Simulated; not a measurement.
# Se4Cl4Hg6, PBE: a self-consistent calculation at fixed positions

Program: an electronic-structure code (development build), plane waves with its own PAW datasets. The cell is strained, with displaced atoms. It was generated, and needn't be a real material.

## Input

Lengths are in Å, energies in eV and positions fractional. Keys for the starting density, mixing and convergence are left out.

```yaml
crystal:
  lattice:
    - [-4.473775, 4.485566, 4.499043]
    - [4.466526, -4.420596, 4.426824]
    - [4.492925, 4.439745, -4.434073]
  atoms:
    - { symbol: Se, position: [0.536423, 0.545143, 0.551231] }
    - { symbol: Se, position: [0.506881, 0.012119, 0.978354] }
    - { symbol: Se, position: [0.940456, 0.495851, 0.000468] }
    - { symbol: Se, position: [0.996826, 0.966133, 0.492662] }
    - { symbol: Cl, position: [0.039982, 0.050107, 0.031138] }
    - { symbol: Cl, position: [0.505509, 0.97876, 0.480073] }
    - { symbol: Cl, position: [0.476296, 0.511101, 0.015905] }
    - { symbol: Cl, position: [0.987626, 0.467045, 0.499986] }
    - { symbol: Hg, position: [0.244993, 0.557764, 0.317953] }
    - { symbol: Hg, position: [0.742961, 0.931703, 0.183815] }
    - { symbol: Hg, position: [0.307939, 0.259568, 0.5745] }
    - { symbol: Hg, position: [0.184408, 0.74671, 0.921529] }
    - { symbol: Hg, position: [0.567257, 0.314398, 0.252352] }
    - { symbol: Hg, position: [0.968826, 0.224072, 0.764284] }
kpoints:
  mp_grid: { grid: [3, 3, 3], shift: [0.5, 0.5, 0.5] }
magnetization:
  spin_polarized: false
scf:
  occupations: { method: fermi_dirac }
  lower_state_search: "off"
hamiltonian:
  pseudopotentials: { kind: paw }
  xc: pbe
basis:
  ecutwfc: 420
```

## Result

- Free energy: -109079.5885 eV per cell, -7791.3992 eV per atom (its zero depends on the PAW datasets)
- Energy extrapolated to zero smearing: -109079.5885 eV per cell
- Valence electrons: 212
- k-points at the start of the run: 14
- Spin: not polarised

Electrons near each atom are the smooth valence density's integral over a sphere (radii in Å: Se 1.40, Cl 1.28, Hg 1.40). The spheres may overlap, only waves up to 11 Å⁻¹ are summed, and the values aren't ionic charges.

| Atom | Electrons |
|---|---|
| Se 1 | 15.17 |
| Se 2 | 15.33 |
| Se 3 | 15.09 |
| Se 4 | 15.25 |
| Cl 5 | 6.18 |
| Cl 6 | 6.18 |
| Cl 7 | 6.20 |
| Cl 8 | 6.20 |
| Hg 9 | 18.63 |
| Hg 10 | 18.71 |
| Hg 11 | 18.68 |
| Hg 12 | 18.59 |
| Hg 13 | 18.66 |
| Hg 14 | 18.64 |

Long-wave Fourier components of the smooth valence density, as its integral over the cell times exp(-iG·r), in electrons:

| h k l | d, Å | Re | Im |
|---|---|---|---|
| 1 0 0 | 6.357 | 1.02 | -14.4 |
| 0 0 1 | 6.337 | 1.42 | -12.8 |
| 1 0 -1 | 6.328 | -6.47 | -12.7 |
| 0 1 0 | 6.318 | -5.85 | -16.4 |
| 1 -1 0 | 6.309 | 0.00 | 16.8 |
| 0 1 -1 | 6.265 | 0.84 | 15.8 |
| 1 -1 -1 | 4.480 | -52.2 | -3.45 |
| 1 1 -1 | 4.463 | -55.7 | 0.53 |
| 1 -1 1 | 4.462 | -51.8 | -2.04 |
| 1 0 1 | 3.668 | 23.0 | 34.0 |
| 0 1 1 | 3.665 | 20.0 | 21.1 |
| 1 1 0 | 3.664 | 12.2 | 24.4 |
| 2 0 -1 | 3.663 | 15.7 | -29.8 |
| 2 -1 0 | 3.659 | -13.5 | 25.1 |

This state isn't known to be the ground state.
